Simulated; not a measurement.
# Tb3Pd3Zr3, PBE: a self-consistent calculation at fixed positions

Program: an electronic-structure code (development build), plane waves with its own PAW datasets. The cell is a known structure type with other elements put in, then strained and with its atoms displaced. It was generated, and needn't be a real material.

## Input

Lengths are in Å, energies in eV and positions fractional. Keys for the starting density, mixing and convergence are left out.

```yaml
crystal:
  lattice:
    - [3.616454, 6.325095, 0.08779]
    - [-3.7301, 6.390709, -0.155876]
    - [0.118548, -0.019125, 3.562783]
  atoms:
    - { symbol: Tb, position: [0.583256, 0.413818, 0.501835] }
    - { symbol: Tb, position: [0.392982, 0.004332, 0.50558] }
    - { symbol: Tb, position: [0.998945, 0.582448, 0.513706] }
    - { symbol: Pd, position: [0.997836, 0.995598, 0.48519] }
    - { symbol: Zr, position: [0.247744, 0.766719, 0.996754] }
    - { symbol: Zr, position: [0.746123, 0.99664, 0.96756] }
    - { symbol: Zr, position: [0.000565, 0.245806, 0.022059] }
    - { symbol: Pd, position: [0.340431, 0.334471, 0.998129] }
    - { symbol: Pd, position: [0.672452, 0.672311, 0.992423] }
kpoints:
  mp_grid: { grid: [3, 3, 5], shift: [0.5, 0.0, 0.0] }
magnetization:
  spin_polarized: false
scf:
  occupations: { method: fermi_dirac }
  lower_state_search: "off"
hamiltonian:
  pseudopotentials: { kind: paw }
  xc: pbe
basis:
  ecutwfc: 420
```

## Result

- Free energy: -63286.9415 eV per cell, -7031.8824 eV per atom (its zero depends on the PAW datasets)
- Energy extrapolated to zero smearing: -63285.8218 eV per cell
- Valence electrons: 147
- k-points at the start of the run: 23
- Spin: not polarised

Electrons near each atom are the smooth valence density's integral over a sphere (radii in Å: Tb 1.40, Pd 1.40, Zr 1.40). The spheres may overlap, only waves up to 11 Å⁻¹ are summed, and the values aren't ionic charges.

| Atom | Electrons |
|---|---|
| Tb 1 | 17.17 |
| Tb 2 | 17.23 |
| Tb 3 | 17.20 |
| Pd 4 | 18.05 |
| Zr 5 | 10.48 |
| Zr 6 | 10.41 |
| Zr 7 | 10.41 |
| Pd 8 | 17.58 |
| Pd 9 | 17.60 |

Long-wave Fourier components of the smooth valence density, as its integral over the cell times exp(-iG·r), in electrons:

| h k l | d, Å | Re | Im |
|---|---|---|---|
| 0 1 0 | 6.401 | -0.34 | 0.15 |
| 1 1 0 | 6.357 | -1.69 | -0.82 |
| 1 0 0 | 6.305 | -0.99 | -1.12 |
| 1 2 0 | 3.697 | 18.2 | -13.6 |
| 1 -1 0 | 3.667 | 17.6 | -14.1 |
| 2 1 0 | 3.642 | 12.0 | 8.84 |
| 0 0 1 | 3.557 | -4.96 | 1.91 |
| 0 2 0 | 3.200 | 17.3 | 2.11 |
| 0 1 -1 | 3.195 | -6.26 | 1.48 |
| 2 2 0 | 3.179 | 15.9 | 2.21 |
| 1 0 1 | 3.169 | -11.5 | -0.23 |
| 2 0 0 | 3.153 | 14.8 | 2.24 |
| 1 1 -1 | 3.117 | -8.06 | 3.33 |
| 1 1 1 | 3.091 | -11.9 | -1.76 |

This state isn't known to be the ground state.
